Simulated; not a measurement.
# Bi6S4, PBEsol: a self-consistent calculation at fixed positions

Program: an electronic-structure code (development build), plane waves with its own PAW datasets. The cell is a known structure type with other elements put in, then strained and with its atoms displaced. It was generated, and needn't be a real material.

## Input

Lengths are in Å, energies in eV and positions fractional. Keys for the starting density, mixing and convergence are left out.

```yaml
crystal:
  lattice:
    - [7.625474, 0.01891, -0.014092]
    - [0.01891, 7.448017, 0.080419]
    - [-0.009417, 0.053743, 4.942891]
  atoms:
    - { symbol: Bi, position: [0.987641, 0.994446, 0.994687] }
    - { symbol: Bi, position: [0.492691, 0.485541, 0.011943] }
    - { symbol: Bi, position: [0.620822, 0.856733, 0.222463] }
    - { symbol: Bi, position: [0.847819, 0.341492, 0.75616] }
    - { symbol: Bi, position: [0.349223, 0.158415, 0.203324] }
    - { symbol: Bi, position: [0.137822, 0.651158, 0.805932] }
    - { symbol: S, position: [0.287695, 0.759833, 0.252162] }
    - { symbol: S, position: [0.784868, 0.732416, 0.719829] }
    - { symbol: S, position: [0.722808, 0.230638, 0.264552] }
    - { symbol: S, position: [0.245365, 0.253244, 0.716923] }
kpoints:
  mp_grid: { grid: [3, 3, 4], shift: [0.0, 0.0, 0.0] }
magnetization:
  spin_polarized: false
scf:
  occupations: { method: fermi_dirac }
  lower_state_search: "off"
hamiltonian:
  pseudopotentials: { kind: paw }
  xc: pbesol
basis:
  ecutwfc: 420
```

## Result

- Free energy: -76988.5423 eV per cell, -7698.8542 eV per atom (its zero depends on the PAW datasets)
- Energy extrapolated to zero smearing: -76988.4416 eV per cell
- Valence electrons: 114
- k-points at the start of the run: 19
- Spin: not polarised

Electrons near each atom are the smooth valence density's integral over a sphere (radii in Å: Bi 1.40, S 1.32). The spheres may overlap, only waves up to 11 Å⁻¹ are summed, and the values aren't ionic charges.

| Atom | Electrons |
|---|---|
| Bi 1 | 12.84 |
| Bi 2 | 12.87 |
| Bi 3 | 12.79 |
| Bi 4 | 12.78 |
| Bi 5 | 12.89 |
| Bi 6 | 12.82 |
| S 7 | 5.30 |
| S 8 | 5.21 |
| S 9 | 5.27 |
| S 10 | 5.25 |

Long-wave Fourier components of the smooth valence density, as its integral over the cell times exp(-iG·r), in electrons:

| h k l | d, Å | Re | Im |
|---|---|---|---|
| 1 0 0 | 7.625 | -1.97 | -0.56 |
| 0 1 0 | 7.447 | 0.86 | -1.81 |
| 1 1 0 | 5.341 | 6.94 | 2.80 |
| 1 -1 0 | 5.314 | 5.33 | -0.51 |
| 0 0 1 | 4.942 | 30.2 | -0.63 |
| 0 1 1 | 4.160 | 0.97 | -21.9 |
| 1 0 -1 | 4.154 | 1.43 | -32.6 |
| 1 0 1 | 4.140 | -2.61 | 25.6 |
| 0 1 -1 | 4.077 | 0.12 | 24.1 |
| 2 0 0 | 3.813 | -1.51 | 3.27 |
| 0 2 0 | 3.723 | -7.87 | 1.60 |
| 1 -1 -1 | 3.652 | 12.8 | 8.30 |
| 1 1 1 | 3.651 | 15.3 | 15.0 |
| 1 1 -1 | 3.604 | 17.1 | -5.27 |

This state isn't known to be the ground state.
